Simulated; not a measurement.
# Y2Cl2O4H4, PBE: a self-consistent calculation at fixed positions

Program: an electronic-structure code (development build), plane waves with its own PAW datasets. The cell is a known structure type with other elements put in, at an estimated volume. It was generated, and needn't be a real material.

## Input

Lengths are in Å, energies in eV and positions fractional. Keys for the starting density, mixing and convergence are left out.

```yaml
crystal:
  lattice:
    - [6.179821, 0.0, 0.0]
    - [0.0, 3.602823, 0.0]
    - [-1.929476, 0.0, 6.291007]
  atoms:
    - { symbol: "Y", position: [0.28667, 0.25, 0.11399] }
    - { symbol: "Y", position: [0.71333, 0.75, 0.88601] }
    - { symbol: Cl, position: [0.233, 0.75, 0.4283] }
    - { symbol: Cl, position: [0.767, 0.25, 0.5717] }
    - { symbol: O, position: [0.1046, 0.75, 0.9101] }
    - { symbol: O, position: [0.8954, 0.25, 0.0899] }
    - { symbol: H, position: [0.1276, 0.75, 0.7698] }
    - { symbol: H, position: [0.8724, 0.25, 0.2302] }
    - { symbol: O, position: [0.5498, 0.75, 0.163] }
    - { symbol: O, position: [0.4502, 0.25, 0.837] }
    - { symbol: H, position: [0.6611, 0.75, 0.303] }
    - { symbol: H, position: [0.3389, 0.25, 0.697] }
kpoints:
  mp_grid: { grid: [3, 5, 3], shift: [0.0, 0.5, 0.0] }
magnetization:
  spin_polarized: false
scf:
  occupations: { method: fermi_dirac }
  lower_state_search: "off"
hamiltonian:
  pseudopotentials: { kind: paw }
  xc: pbe
basis:
  ecutwfc: 420
```

## Result

- Free energy: -12204.7238 eV per cell, -1017.0603 eV per atom (its zero depends on the PAW datasets)
- Energy extrapolated to zero smearing: -12204.7238 eV per cell
- Valence electrons: 64
- k-points at the start of the run: 15
- Spin: not polarised

Electrons near each atom are the smooth valence density's integral over a sphere (radii in Å: Y 1.40, Cl 1.28, O 0.95, H 0.66). The spheres may overlap, only waves up to 11 Å⁻¹ are summed, and the values aren't ionic charges.

| Atom | Electrons |
|---|---|
| Y 1 | 8.88 |
| Y 2 | 8.88 |
| Cl 3 | 6.26 |
| Cl 4 | 6.26 |
| O 5 | 5.90 |
| O 6 | 5.90 |
| H 7 | 1.03 |
| H 8 | 1.03 |
| O 9 | 5.89 |
| O 10 | 5.89 |
| H 11 | 1.03 |
| H 12 | 1.03 |

Long-wave Fourier components of the smooth valence density, as its integral over the cell times exp(-iG·r), in electrons:

| h k l | d, Å | Re | Im |
|---|---|---|---|
| 0 0 1 | 6.291 | 17.7 | 0.00 |
| 1 0 0 | 5.908 | -4.21 | 0.00 |
| 1 0 -1 | 5.121 | 4.81 | 0.00 |
| 1 0 1 | 3.788 | -5.60 | 0.00 |
| 1 0 -2 | 3.192 | 4.46 | 0.00 |
| 0 0 2 | 3.146 | 4.13 | 0.00 |
| 0 1 1 | 3.126 | -0.92 | 0.00 |
| 0 1 -1 | 3.126 | 0.92 | 0.00 |
| 1 1 0 | 3.076 | -0.50 | 0.00 |
| 1 -1 0 | 3.076 | 0.50 | 0.00 |
| 2 0 -1 | 3.039 | 2.37 | 0.00 |
| 2 0 0 | 2.954 | -6.84 | 0.00 |
| 1 1 -1 | 2.947 | 0.34 | 0.00 |
| 1 -1 -1 | 2.947 | -0.34 | 0.00 |

This state isn't known to be the ground state.
